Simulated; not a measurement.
# Ga9Ru3Gd3, a composed functional: a self-consistent calculation at fixed positions

Program: an electronic-structure code (development build), plane waves with its own PAW datasets. The cell is a known structure type with other elements put in, then strained and with its atoms displaced. It was generated, and needn't be a real material.

## Input

Lengths are in Å, energies in eV and positions fractional. Keys for the starting density, mixing and convergence are left out.

```yaml
crystal:
  lattice:
    - [6.428303, -0.036025, 0.02009]
    - [-0.036025, 6.544273, 0.064395]
    - [0.02009, 0.064395, 6.76368]
  atoms:
    - { symbol: Ga, position: [0.486186, 0.52913, 0.489165] }
    - { symbol: Ga, position: [0.183834, 0.189878, 0.203546] }
    - { symbol: Ga, position: [0.76698, 0.242877, 0.230892] }
    - { symbol: Ga, position: [0.791942, 0.771509, 0.189245] }
    - { symbol: Ga, position: [0.192697, 0.773249, 0.184416] }
    - { symbol: Ga, position: [0.223014, 0.764921, 0.805409] }
    - { symbol: Ga, position: [0.800546, 0.785202, 0.792324] }
    - { symbol: Ga, position: [0.785143, 0.185331, 0.780627] }
    - { symbol: Ga, position: [0.170477, 0.200087, 0.760706] }
    - { symbol: Ru, position: [0.510296, 0.041872, 0.008638] }
    - { symbol: Ru, position: [0.985761, 0.470158, 0.015553] }
    - { symbol: Ru, position: [0.974189, 0.975778, 0.495104] }
    - { symbol: Gd, position: [0.05567, 0.460014, 0.508616] }
    - { symbol: Gd, position: [0.474894, 0.996509, 0.478721] }
    - { symbol: Gd, position: [0.511572, 0.497879, 0.997221] }
kpoints:
  mp_grid: { grid: [3, 3, 3], shift: [0.0, 0.5, 0.0] }
magnetization:
  spin_polarized: false
scf:
  occupations: { method: fermi_dirac }
  lower_state_search: standard
hamiltonian:
  pseudopotentials: { kind: paw }
  xc: { exchange: r2scan, correlation: pbesol }
basis:
  ecutwfc: 500
```

## Result

- Free energy: -79907.8944 eV per cell, -5327.1930 eV per atom (its zero depends on the PAW datasets)
- Energy extrapolated to zero smearing: -79907.6681 eV per cell
- Valence electrons: 219
- k-points at the start of the run: 14
- Spin: not polarised

Electrons near each atom are the smooth valence density's integral over a sphere (radii in Å: Ga 1.40, Ru 1.40, Gd 1.40). The spheres may overlap, only waves up to 11 Å⁻¹ are summed, and the values aren't ionic charges.

| Atom | Electrons |
|---|---|
| Ga 1 | 11.84 |
| Ga 2 | 12.21 |
| Ga 3 | 12.25 |
| Ga 4 | 12.14 |
| Ga 5 | 12.18 |
| Ga 6 | 12.09 |
| Ga 7 | 12.12 |
| Ga 8 | 12.24 |
| Ga 9 | 12.23 |
| Ru 10 | 15.06 |
| Ru 11 | 15.19 |
| Ru 12 | 15.07 |
| Gd 13 | 15.99 |
| Gd 14 | 15.89 |
| Gd 15 | 15.92 |

Long-wave Fourier components of the smooth valence density, as its integral over the cell times exp(-iG·r), in electrons:

| h k l | d, Å | Re | Im |
|---|---|---|---|
| 0 0 1 | 6.763 | 11.1 | -3.38 |
| 0 1 0 | 6.543 | 7.31 | -4.07 |
| 1 0 0 | 6.428 | 13.1 | -1.20 |
| 0 1 1 | 4.749 | -13.1 | 3.08 |
| 1 0 1 | 4.674 | -8.02 | 10.8 |
| 0 1 -1 | 4.657 | -11.2 | -0.44 |
| 1 0 -1 | 4.645 | -9.95 | 4.43 |
| 1 -1 0 | 4.611 | -9.86 | 6.53 |
| 1 1 0 | 4.560 | -6.49 | 0.22 |
| 1 -1 -1 | 3.826 | -0.47 | -16.2 |
| 1 1 1 | 3.813 | -6.55 | 2.00 |
| 1 -1 1 | 3.794 | -17.6 | -9.02 |
| 1 1 -1 | 3.750 | -1.40 | -2.26 |
| 0 0 2 | 3.381 | 10.3 | -4.54 |

This state isn't known to be the ground state.
